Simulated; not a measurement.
# Pt2CdSr2, PBE: a self-consistent calculation at fixed positions

Program: an electronic-structure code (development build), plane waves with its own PAW datasets. The cell is strained, with displaced atoms. It was generated, and needn't be a real material.

## Input

Lengths are in Å, energies in eV and positions fractional. Keys for the starting density, mixing and convergence are left out.

```yaml
crystal:
  lattice:
    - [-2.213363, 2.924618, 4.51015]
    - [4.496664, 0.003059, 0.032733]
    - [2.217345, 2.922484, -4.506795]
  atoms:
    - { symbol: Pt, position: [0.764106, 0.533879, 0.72062] }
    - { symbol: Pt, position: [0.291861, 0.524275, 0.211631] }
    - { symbol: Cd, position: [0.043494, 0.062151, 0.98752] }
    - { symbol: Sr, position: [0.718136, 0.237861, 0.283834] }
    - { symbol: Sr, position: [0.245435, 0.850749, 0.638346] }
kpoints:
  mp_grid: { grid: [4, 5, 4], shift: [0.5, 0.5, 0.5] }
magnetization:
  spin_polarized: false
scf:
  occupations: { method: methfessel_paxton, width: 0.0318 }
  lower_state_search: "off"
hamiltonian:
  pseudopotentials: { kind: paw }
  xc: pbe
basis:
  ecutwfc: 420
```

## Result

- Free energy: -40391.6829 eV per cell, -8078.3366 eV per atom (its zero depends on the PAW datasets)
- Energy extrapolated to zero smearing: -40391.6829 eV per cell
- Valence electrons: 76
- k-points at the start of the run: 40
- Spin: not polarised

Electrons near each atom are the smooth valence density's integral over a sphere (radii in Å: Pt 1.40, Cd 1.40, Sr 1.40). The spheres may overlap, only waves up to 11 Å⁻¹ are summed, and the values aren't ionic charges.

| Atom | Electrons |
|---|---|
| Pt 1 | 16.98 |
| Pt 2 | 17.05 |
| Cd 3 | 19.04 |
| Sr 4 | 8.13 |
| Sr 5 | 8.16 |

Long-wave Fourier components of the smooth valence density, as its integral over the cell times exp(-iG·r), in electrons:

| h k l | d, Å | Re | Im |
|---|---|---|---|
| 1 0 0 | 4.914 | 12.5 | -4.26 |
| 0 0 1 | 4.909 | 11.6 | -0.02 |
| 1 0 -1 | 4.524 | 30.6 | -15.1 |
| 0 1 0 | 4.050 | -7.94 | -2.27 |
| 1 -1 -1 | 4.003 | -8.13 | 6.46 |
| 0 1 1 | 3.567 | 1.59 | -4.25 |
| 1 -1 0 | 3.562 | 7.83 | -2.36 |
| 1 0 1 | 2.924 | -0.35 | -0.39 |
| 1 1 0 | 2.818 | 18.8 | -9.57 |
| 0 1 -1 | 2.814 | 16.7 | -8.75 |
| 1 -1 -2 | 2.784 | 16.3 | 0.25 |
| 2 -1 -1 | 2.784 | 24.5 | -2.62 |
| 2 0 -1 | 2.682 | 11.5 | -5.29 |
| 1 0 -2 | 2.679 | 19.7 | -9.17 |

This state isn't known to be the ground state.
